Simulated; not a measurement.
# F2Sr2Se2Cu2, r2SCAN +U: a self-consistent calculation at fixed positions

Program: an electronic-structure code (development build), plane waves with its own PAW datasets. The cell matches entry 1528748 of the Crystallography Open Database, at 0.962 times its volume per atom.

## Input

Lengths are in Å, energies in eV and positions fractional. Keys for the starting density, mixing and convergence are left out.

```yaml
crystal:
  lattice:
    - [4.01088406, 0.0, 0.0]
    - [0.0, 4.01088406, 0.0]
    - [0.0, 0.0, 8.72858401]
  atoms:
    - { symbol: F, position: [0.25, 0.75, 0.5] }
    - { symbol: F, position: [0.75, 0.25, 0.5] }
    - { symbol: Sr, position: [0.25, 0.25, 0.1601] }
    - { symbol: Sr, position: [0.75, 0.75, 0.8399] }
    - { symbol: Se, position: [0.25, 0.25, 0.6708] }
    - { symbol: Se, position: [0.75, 0.75, 0.3292] }
    - { symbol: Cu, position: [0.25, 0.75, 0.0], spin: 1.0 }
    - { symbol: Cu, position: [0.75, 0.25, 0.0], spin: 1.0 }
kpoints:
  mp_grid: { grid: [5, 5, 2], shift: [0.5, 0.5, 0.0] }
magnetization:
  spin_polarized: true
scf:
  occupations: { method: fermi_dirac }
hamiltonian:
  pseudopotentials: { kind: paw }
  xc: r2scan
  hubbard:
    projectors: all-electron-ortho-atomic
    sites: [{ species: Cu, l: d, u_eff: 1.39 }]
basis:
  ecutwfc: 500
```

## Result

- Free energy: -32940.1097 eV per cell, -4117.5137 eV per atom (its zero depends on the PAW datasets)
- Energy extrapolated to zero smearing: -32940.0029 eV per cell
- Valence electrons: 104
- k-points at the start of the run: 12
- Spin: collinear
- Total spin moment of the cell: about -2.5 μB

Electrons near each atom are the smooth valence density's integral over a sphere (radii in Å: F 0.96, Sr 1.40, Se 1.40, Cu 1.40). The spheres may overlap, only waves up to 11 Å⁻¹ are summed, and the values aren't ionic charges. The spin moments are the program's own, from other spheres that don't overlap.

| Atom | Electrons | Spin moment, μB |
|---|---|---|
| F 1 | 6.60 | -0.29 |
| F 2 | 6.60 | -0.29 |
| Sr 3 | 8.44 | -0.02 |
| Sr 4 | 8.44 | -0.02 |
| Se 5 | 14.66 | -0.52 |
| Se 6 | 14.66 | -0.52 |
| Cu 7 | 18.79 | -0.05 |
| Cu 8 | 18.79 | -0.05 |

Long-wave Fourier components of the smooth valence density, as its integral over the cell times exp(-iG·r), in electrons:

| h k l | d, Å | Re | Im |
|---|---|---|---|
| 0 0 1 | 8.729 | 18.0 | 0.00 |
| 0 0 2 | 4.364 | 25.9 | 0.00 |
| 0 1 1 | 3.644 | 11.7 | 0.00 |
| 0 1 -1 | 3.644 | -11.7 | 0.00 |
| 1 0 1 | 3.644 | 11.7 | 0.00 |
| 1 0 -1 | 3.644 | -11.7 | 0.00 |
| 0 1 2 | 2.953 | -26.1 | 0.00 |
| 0 1 -2 | 2.953 | 26.1 | 0.00 |
| 1 0 2 | 2.953 | -26.1 | 0.00 |
| 1 0 -2 | 2.953 | 26.1 | 0.00 |
| 0 0 3 | 2.909 | 30.3 | 0.00 |
| 1 1 0 | 2.836 | 9.68 | 0.00 |
| 1 -1 0 | 2.836 | -9.68 | 0.00 |
| 1 1 1 | 2.697 | 22.6 | 0.00 |

This state isn't known to be the ground state.
